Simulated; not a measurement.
# S7Lu4Cd2, a composed functional: a self-consistent calculation at fixed positions

Program: an electronic-structure code (development build), plane waves with its own PAW datasets. The cell is a crystal's, with a point defect. It was generated, and needn't be a real material.

## Input

Lengths are in Å, energies in eV and positions fractional. Keys for the starting density, mixing and convergence are left out.

```yaml
crystal:
  lattice:
    - [0.246922, 5.867304, 5.533593]
    - [5.46159, 0.181904, 5.598611]
    - [5.4015, 5.872232, 0.241994]
  atoms:
    - { symbol: S, position: [0.366439, 0.374612, 0.376305] }
    - { symbol: S, position: [0.386578, 0.871471, 0.879332] }
    - { symbol: S, position: [0.372394, 0.392684, 0.870894] }
    - { symbol: S, position: [0.892542, 0.370559, 0.875213] }
    - { symbol: S, position: [0.863897, 0.376819, 0.386625] }
    - { symbol: S, position: [0.878958, 0.859644, 0.880394] }
    - { symbol: S, position: [0.880431, 0.866415, 0.374485] }
    - { symbol: Lu, position: [0.62149, 0.636867, 0.62409] }
    - { symbol: Lu, position: [0.129769, 0.617245, 0.634166] }
    - { symbol: Lu, position: [0.650126, 0.625971, 0.107721] }
    - { symbol: Lu, position: [0.62716, 0.122928, 0.618517] }
    - { symbol: Cd, position: [0.992087, 0.003606, 0.00544] }
    - { symbol: Cd, position: [0.261581, 0.246682, 0.248366] }
kpoints:
  mp_grid: { grid: [3, 3, 3], shift: [0.5, 0.0, 0.5] }
magnetization:
  spin_polarized: false
scf:
  occupations: { method: methfessel_paxton, width: 0.0285 }
  lower_state_search: "off"
hamiltonian:
  pseudopotentials: { kind: paw }
  xc: { exchange: r2scan, correlation: pbesol }
total_charge: -2
basis:
  ecutwfc: 500
```

## Result

- Free energy: -81937.3881 eV per cell, -6302.8760 eV per atom (its zero depends on the PAW datasets)
- Energy extrapolated to zero smearing: -81937.3879 eV per cell
- Valence electrons: 184
- k-points at the start of the run: 14
- Spin: not polarised

Electrons near each atom are the smooth valence density's integral over a sphere (radii in Å: S 1.32, Lu 1.40, Cd 1.40). The spheres may overlap, only waves up to 11 Å⁻¹ are summed, and the values aren't ionic charges.

| Atom | Electrons |
|---|---|
| S 1 | 5.50 |
| S 2 | 5.55 |
| S 3 | 5.55 |
| S 4 | 5.60 |
| S 5 | 5.53 |
| S 6 | 5.56 |
| S 7 | 5.59 |
| Lu 8 | 22.85 |
| Lu 9 | 22.89 |
| Lu 10 | 22.88 |
| Lu 11 | 22.84 |
| Cd 12 | 19.03 |
| Cd 13 | 18.90 |

Long-wave Fourier components of the smooth valence density, as its integral over the cell times exp(-iG·r), in electrons:

| h k l | d, Å | Re | Im |
|---|---|---|---|
| 1 1 1 | 6.612 | -9.86 | -17.6 |
| 0 1 0 | 6.338 | -17.1 | 11.4 |
| 0 0 1 | 6.228 | -8.42 | 18.6 |
| 1 0 0 | 6.215 | -9.21 | 19.4 |
| 1 0 1 | 5.774 | 4.41 | -3.41 |
| 1 1 0 | 5.437 | -5.72 | 6.30 |
| 0 1 1 | 5.300 | -4.95 | 2.98 |
| 2 1 1 | 4.019 | 27.1 | -4.05 |
| 1 1 2 | 3.969 | 27.4 | -2.90 |
| 1 2 1 | 3.906 | 34.9 | -1.62 |
| 0 1 -1 | 3.900 | 34.7 | 4.87 |
| 1 -1 0 | 3.843 | 34.1 | 1.08 |
| 1 0 -1 | 3.692 | 27.4 | 3.47 |
| 2 1 2 | 3.517 | 37.3 | -42.5 |

This state isn't known to be the ground state.
